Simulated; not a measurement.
# TlSc3SiHg, r2SCAN: a self-consistent calculation at fixed positions

Program: an electronic-structure code (development build), plane waves with its own PAW datasets. The cell is a crystal's, with a point defect. It was generated, and needn't be a real material.

## Input

Lengths are in Å, energies in eV and positions fractional. Keys for the starting density, mixing and convergence are left out.

```yaml
crystal:
  lattice:
    - [5.063319, 0.0008, -0.021452]
    - [0.0008, 5.058696, -0.013642]
    - [-0.021452, -0.013642, 5.033974]
  atoms:
    - { symbol: Tl, position: [0.99212, 0.015364, 0.99897] }
    - { symbol: Sc, position: [0.982878, 0.510237, 0.507845] }
    - { symbol: Sc, position: [0.517986, 0.014352, 0.505137] }
    - { symbol: Sc, position: [0.503198, 0.511838, 0.981285] }
    - { symbol: Si, position: [0.491571, 0.499594, 0.513967] }
    - { symbol: Hg, position: [0.548327, 0.007536, 0.005675] }
kpoints:
  mp_grid: { grid: [4, 4, 4], shift: [0.0, 0.0, 0.0] }
magnetization:
  spin_polarized: false
scf:
  occupations: { method: fermi_dirac, width: 0.116 }
  lower_state_search: "off"
hamiltonian:
  pseudopotentials: { kind: paw }
  xc: r2scan
basis:
  ecutwfc: 500
```

## Result

- Free energy: -32344.3694 eV per cell, -5390.7282 eV per atom (its zero depends on the PAW datasets)
- Energy extrapolated to zero smearing: -32344.2631 eV per cell
- Valence electrons: 70
- k-points at the start of the run: 36
- Spin: not polarised

Electrons near each atom are the smooth valence density's integral over a sphere (radii in Å: Tl 1.40, Sc 1.40, Si 1.40, Hg 1.40). The spheres may overlap, only waves up to 11 Å⁻¹ are summed, and the values aren't ionic charges.

| Atom | Electrons |
|---|---|
| Tl 1 | 11.66 |
| Sc 2 | 9.46 |
| Sc 3 | 9.84 |
| Sc 4 | 9.85 |
| Si 5 | 3.87 |
| Hg 6 | 19.38 |

Long-wave Fourier components of the smooth valence density, as its integral over the cell times exp(-iG·r), in electrons:

| h k l | d, Å | Re | Im |
|---|---|---|---|
| 1 0 0 | 5.063 | -17.3 | 7.45 |
| 0 1 0 | 5.059 | 15.4 | -1.37 |
| 0 0 1 | 5.034 | 15.4 | 1.47 |
| 1 0 -1 | 3.585 | -10.7 | 3.67 |
| 1 1 0 | 3.579 | -10.4 | 5.05 |
| 1 -1 0 | 3.578 | -10.9 | 4.20 |
| 0 1 -1 | 3.578 | 17.0 | 0.88 |
| 0 1 1 | 3.559 | 16.8 | -2.32 |
| 1 0 1 | 3.555 | -10.6 | 2.90 |
| 1 1 -1 | 2.931 | 12.3 | 1.48 |
| 1 -1 -1 | 2.919 | 11.9 | 4.47 |
| 1 -1 1 | 2.913 | 12.1 | 6.06 |
| 1 1 1 | 2.904 | 12.5 | 3.04 |
| 2 0 0 | 2.532 | 30.9 | -5.86 |

This state isn't known to be the ground state.
